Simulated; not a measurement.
# H4Y4C2, r2SCAN: a self-consistent calculation at fixed positions

Program: an electronic-structure code (development build), plane waves with its own PAW datasets. The cell is a slab in vacuum. It was generated, and needn't be a real material.

## Input

Lengths are in Å, energies in eV and positions fractional. Keys for the starting density, mixing and convergence are left out.

```yaml
crystal:
  lattice:
    - [5.932032, 0.0, 0.0]
    - [-0.016005, -3.60881, 0.0]
    - [0.0, 0.0, 17.271161]
  atoms:
    - { symbol: H, position: [0.602912, 0.414935, 0.02689] }
    - { symbol: H, position: [0.592467, 0.923984, 0.215484] }
    - { symbol: H, position: [0.393758, 0.936548, 0.092618] }
    - { symbol: H, position: [0.380335, 0.420634, 0.276493] }
    - { symbol: "Y", position: [0.213498, 0.440567, 0.03257] }
    - { symbol: "Y", position: [0.215836, 0.916973, 0.210678] }
    - { symbol: "Y", position: [0.786155, 0.882771, 0.091859] }
    - { symbol: "Y", position: [0.794751, 0.442983, 0.270367] }
    - { symbol: C, position: [0.992171, 0.412602, 0.155523] }
    - { symbol: C, position: [0.969206, 0.933337, 0.338443] }
kpoints:
  mp_grid: { grid: [3, 5, 1], shift: [0.0, 0.5, 0.0] }
magnetization:
  spin_polarized: false
scf:
  occupations: { method: fermi_dirac }
  lower_state_search: "off"
hamiltonian:
  pseudopotentials: { kind: paw }
  xc: r2scan
basis:
  ecutwfc: 500
```

## Result

- Free energy: -16004.7858 eV per cell, -1600.4786 eV per atom (its zero depends on the PAW datasets)
- Energy extrapolated to zero smearing: -16004.6852 eV per cell
- Valence electrons: 56
- k-points at the start of the run: 8
- Spin: not polarised

Electrons near each atom are the smooth valence density's integral over a sphere (radii in Å: H 0.66, Y 1.40, C 1.06). The spheres may overlap, only waves up to 11 Å⁻¹ are summed, and the values aren't ionic charges.

| Atom | Electrons |
|---|---|
| H 1 | 0.66 |
| H 2 | 0.67 |
| H 3 | 0.68 |
| H 4 | 0.65 |
| Y 5 | 8.84 |
| Y 6 | 8.95 |
| Y 7 | 8.94 |
| Y 8 | 9.03 |
| C 9 | 3.84 |
| C 10 | 3.31 |

Long-wave Fourier components of the smooth valence density, as its integral over the cell times exp(-iG·r), in electrons:

| h k l | d, Å | Re | Im |
|---|---|---|---|
| 0 0 1 | 17.271 | 22.5 | -38.3 |
| 0 0 2 | 8.636 | -8.78 | -16.6 |
| 1 0 0 | 5.932 | 12.6 | 0.67 |
| 0 0 3 | 5.757 | 3.42 | -0.18 |
| 1 0 1 | 5.610 | 5.65 | -13.7 |
| 1 0 -1 | 5.610 | -0.67 | 5.48 |
| 1 0 2 | 4.889 | -5.64 | -6.22 |
| 1 0 -2 | 4.889 | -1.58 | -2.44 |
| 0 0 4 | 4.318 | 7.57 | -9.52 |
| 1 0 3 | 4.131 | 1.66 | 0.15 |
| 1 0 -3 | 4.131 | -1.20 | 1.54 |
| 0 1 0 | 3.609 | -1.39 | 2.39 |
| 0 1 1 | 3.533 | 0.37 | -0.17 |
| 0 1 -1 | 3.533 | -4.46 | 2.03 |

This state isn't known to be the ground state.
